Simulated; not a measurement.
# N3Ca3B, a composed functional: a self-consistent calculation at fixed positions

Program: an electronic-structure code (development build), plane waves with its own PAW datasets. The cell is strained, with displaced atoms. It was generated, and needn't be a real material.

## Input

Lengths are in Å, energies in eV and positions fractional. Keys for the starting density, mixing and convergence are left out.

```yaml
crystal:
  lattice:
    - [3.566904, 0.016135, 0.126358]
    - [0.016135, 3.621665, -0.06517]
    - [0.292402, -0.150809, 8.192998]
  atoms:
    - { symbol: "N", position: [0.992728, 0.015552, 0.35386] }
    - { symbol: "N", position: [0.996654, 0.986192, 0.662447] }
    - { symbol: Ca, position: [0.511291, 0.505638, 0.305496] }
    - { symbol: Ca, position: [0.48223, 0.549783, 0.729791] }
    - { symbol: "N", position: [0.470712, 0.512012, 0.981972] }
    - { symbol: Ca, position: [0.99287, 0.028583, 0.002772] }
    - { symbol: B, position: [0.955874, 0.99245, 0.506424] }
kpoints:
  mp_grid: { grid: [5, 5, 3], shift: [0.5, 0.5, 0.0] }
magnetization:
  spin_polarized: false
scf:
  occupations: { method: fermi_dirac }
  lower_state_search: "off"
hamiltonian:
  pseudopotentials: { kind: paw }
  xc: { exchange: { rpw86: 0.68, rpbe: 0.32 }, correlation: pbesol }
basis:
  ecutwfc: 420
```

## Result

- Free energy: -6835.1976 eV per cell, -976.4568 eV per atom (its zero depends on the PAW datasets)
- Energy extrapolated to zero smearing: -6835.1971 eV per cell
- Valence electrons: 48
- k-points at the start of the run: 38
- Spin: not polarised

Electrons near each atom are the smooth valence density's integral over a sphere (radii in Å: N 1.02, Ca 1.40, B 1.15). The spheres may overlap, only waves up to 11 Å⁻¹ are summed, and the values aren't ionic charges.

| Atom | Electrons |
|---|---|
| N 1 | 5.23 |
| N 2 | 5.16 |
| Ca 3 | 8.49 |
| Ca 4 | 8.80 |
| N 5 | 4.77 |
| Ca 6 | 8.55 |
| B 7 | 4.96 |

Long-wave Fourier components of the smooth valence density, as the integral over the cell of the density times exp(-iG·r), in electrons:

| h k l | d, Å | Re | Im |
|---|---|---|---|
| 0 0 1 | 8.173 | 1.67 | 1.32 |
| 0 0 2 | 4.087 | -2.08 | 3.60 |
| 0 1 0 | 3.620 | -0.67 | 1.45 |
| 1 0 0 | 3.560 | -0.80 | -0.02 |
| 0 1 -1 | 3.356 | 1.42 | -0.79 |
| 1 0 1 | 3.353 | 0.52 | -1.68 |
| 0 1 1 | 3.265 | -3.17 | -1.47 |
| 1 0 -1 | 3.182 | -1.79 | -0.41 |
| 1 0 2 | 2.784 | 9.70 | -2.64 |
| 0 1 -2 | 2.761 | 8.87 | 0.43 |
| 0 0 3 | 2.724 | 20.2 | -2.25 |
| 0 1 2 | 2.661 | 10.2 | -5.09 |
| 1 0 -2 | 2.594 | 9.77 | 2.74 |
| 1 1 0 | 2.552 | 24.5 | -1.32 |

This state isn't known to be the ground state.
